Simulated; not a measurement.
# Ir3Nb, r2SCAN: a self-consistent calculation at fixed positions

Program: an electronic-structure code (development build), plane waves with its own PAW datasets. The cell is a known structure type with other elements put in, at an estimated volume. It was generated, and needn't be a real material.

## Input

Lengths are in Å, energies in eV and positions fractional. Keys for the starting density, mixing and convergence are left out.

```yaml
crystal:
  lattice:
    - [3.95970611, 0.0, 0.0]
    - [0.0, 3.95970611, 0.0]
    - [0.0, 0.0, 3.95970611]
  atoms:
    - { symbol: Ir, position: [0.0, 0.5, 0.5] }
    - { symbol: Ir, position: [0.5, 0.0, 0.5] }
    - { symbol: Ir, position: [0.5, 0.5, 0.0] }
    - { symbol: Nb, position: [0.0, 0.0, 0.0] }
kpoints:
  mp_grid: { grid: [5, 5, 5], shift: [0.5, 0.5, 0.5] }
magnetization:
  spin_polarized: false
scf:
  occupations: { method: gaussian, width: 0.1069 }
  lower_state_search: "off"
hamiltonian:
  pseudopotentials: { kind: paw }
  xc: r2scan
basis:
  ecutwfc: 500
```

## Result

- Free energy: -40412.3864 eV per cell, -10103.0966 eV per atom (its zero depends on the PAW datasets)
- Energy extrapolated to zero smearing: -40412.3800 eV per cell
- Valence electrons: 64
- k-points at the start of the run: 10
- Spin: not polarised

Electrons near each atom are the smooth valence density's integral over a sphere (radii in Å: Ir 1.40, Nb 1.40). The spheres may overlap, only waves up to 11 Å⁻¹ are summed, and the values aren't ionic charges.

| Atom | Electrons |
|---|---|
| Ir 1 | 16.10 |
| Ir 2 | 16.10 |
| Ir 3 | 16.10 |
| Nb 4 | 11.37 |

Long-wave Fourier components of the smooth valence density, as its integral over the cell times exp(-iG·r), in electrons:

| h k l | d, Å | Re | Im |
|---|---|---|---|
| 0 0 1 | 3.960 | -3.71 | 0.00 |
| 0 1 0 | 3.960 | -3.71 | 0.00 |
| 1 0 0 | 3.960 | -3.71 | 0.00 |
| 0 1 1 | 2.800 | -3.08 | 0.00 |
| 0 1 -1 | 2.800 | -3.08 | 0.00 |
| 1 0 1 | 2.800 | -3.08 | 0.00 |
| 1 0 -1 | 2.800 | -3.08 | 0.00 |
| 1 1 0 | 2.800 | -3.08 | 0.00 |
| 1 -1 0 | 2.800 | -3.08 | 0.00 |
| 1 1 1 | 2.286 | 25.8 | 0.00 |
| 1 1 -1 | 2.286 | 25.8 | 0.00 |
| 1 -1 1 | 2.286 | 25.8 | 0.00 |
| 1 -1 -1 | 2.286 | 25.8 | 0.00 |
| 0 0 2 | 1.980 | 20.2 | 0.00 |

This state isn't known to be the ground state.
